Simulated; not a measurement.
# SrB6, a composed functional: a self-consistent calculation at fixed positions

Program: an electronic-structure code (development build), plane waves with its own PAW datasets. The cell is a known structure type with other elements put in, at an estimated volume, with no exact symmetry. It was generated, and needn't be a real material.

## Input

Lengths are in Å, energies in eV and positions fractional. Keys for the starting density, mixing and convergence are left out.

```yaml
crystal:
  lattice:
    - [3.9899616, 0.13850194, -0.02080404]
    - [0.13850194, 4.13458749, -0.06230128]
    - [-0.02080404, -0.06230128, 4.177661]
  atoms:
    - { symbol: Sr, position: [0.020056, 0.97412, 0.966032] }
    - { symbol: B, position: [0.490347, 0.483842, 0.265839] }
    - { symbol: B, position: [0.533022, 0.440801, 0.812909] }
    - { symbol: B, position: [0.180409, 0.459257, 0.502747] }
    - { symbol: B, position: [0.79725, 0.512364, 0.469886] }
    - { symbol: B, position: [0.502099, 0.205375, 0.452276] }
    - { symbol: B, position: [0.494172, 0.754212, 0.542534] }
kpoints:
  mp_grid: { grid: [3, 3, 3], shift: [0, 0, 0] }
magnetization:
  spin_polarized: false
scf:
  occupations: { method: fermi_dirac }
hamiltonian:
  pseudopotentials: { kind: paw }
  xc:
    exchange: pbe
    correlation: pbe
    exx: [{ coeff: 0.221, omega: 0.697 }, { coeff: 0.114 }]
basis:
  ecutwfc: 420
```

## Result

The hybrid ran on the mesh above. Its free energy and density were then corrected to a 5×4×4 mesh, by adding the change that a PBE run showed between the two meshes.

- Free energy: -4481.2629 eV per cell, -640.1804 eV per atom (its zero depends on the PAW datasets)
- Valence electrons: 28
- k-points at the start of the run: 14
- Spin: not polarised

Electrons near each atom are the smooth valence density's integral over a sphere (radii in Å: Sr 1.40, B 1.15). The spheres may overlap, only waves up to 11 Å⁻¹ are summed, and the values aren't ionic charges.

| Atom | Electrons |
|---|---|
| Sr 1 | 8.12 |
| B 2 | 4.38 |
| B 3 | 3.27 |
| B 4 | 3.86 |
| B 5 | 4.12 |
| B 6 | 3.88 |
| B 7 | 3.76 |

Long-wave Fourier components of the smooth valence density, as its integral over the cell times exp(-iG·r), in electrons:

| h k l | d, Å | Re | Im |
|---|---|---|---|
| 0 0 1 | 4.176 | -1.31 | 0.76 |
| 0 1 0 | 4.126 | -1.17 | -0.21 |
| 1 0 0 | 3.983 | -0.46 | -0.44 |
| 0 1 -1 | 2.979 | 7.08 | -0.67 |
| 1 1 0 | 2.968 | 5.64 | 0.35 |
| 1 0 -1 | 2.895 | 5.53 | -1.59 |
| 0 1 1 | 2.893 | 5.67 | 2.05 |
| 1 0 1 | 2.870 | 5.58 | 0.66 |
| 1 -1 0 | 2.773 | 5.36 | -1.90 |
| 1 1 -1 | 2.451 | 4.65 | -0.32 |
| 1 1 1 | 2.388 | 5.12 | 1.04 |
| 1 -1 1 | 2.325 | 3.68 | -0.62 |
| 1 -1 -1 | 2.296 | 3.81 | -1.48 |
| 0 0 2 | 2.088 | 3.54 | 2.00 |

This state isn't known to be the ground state.
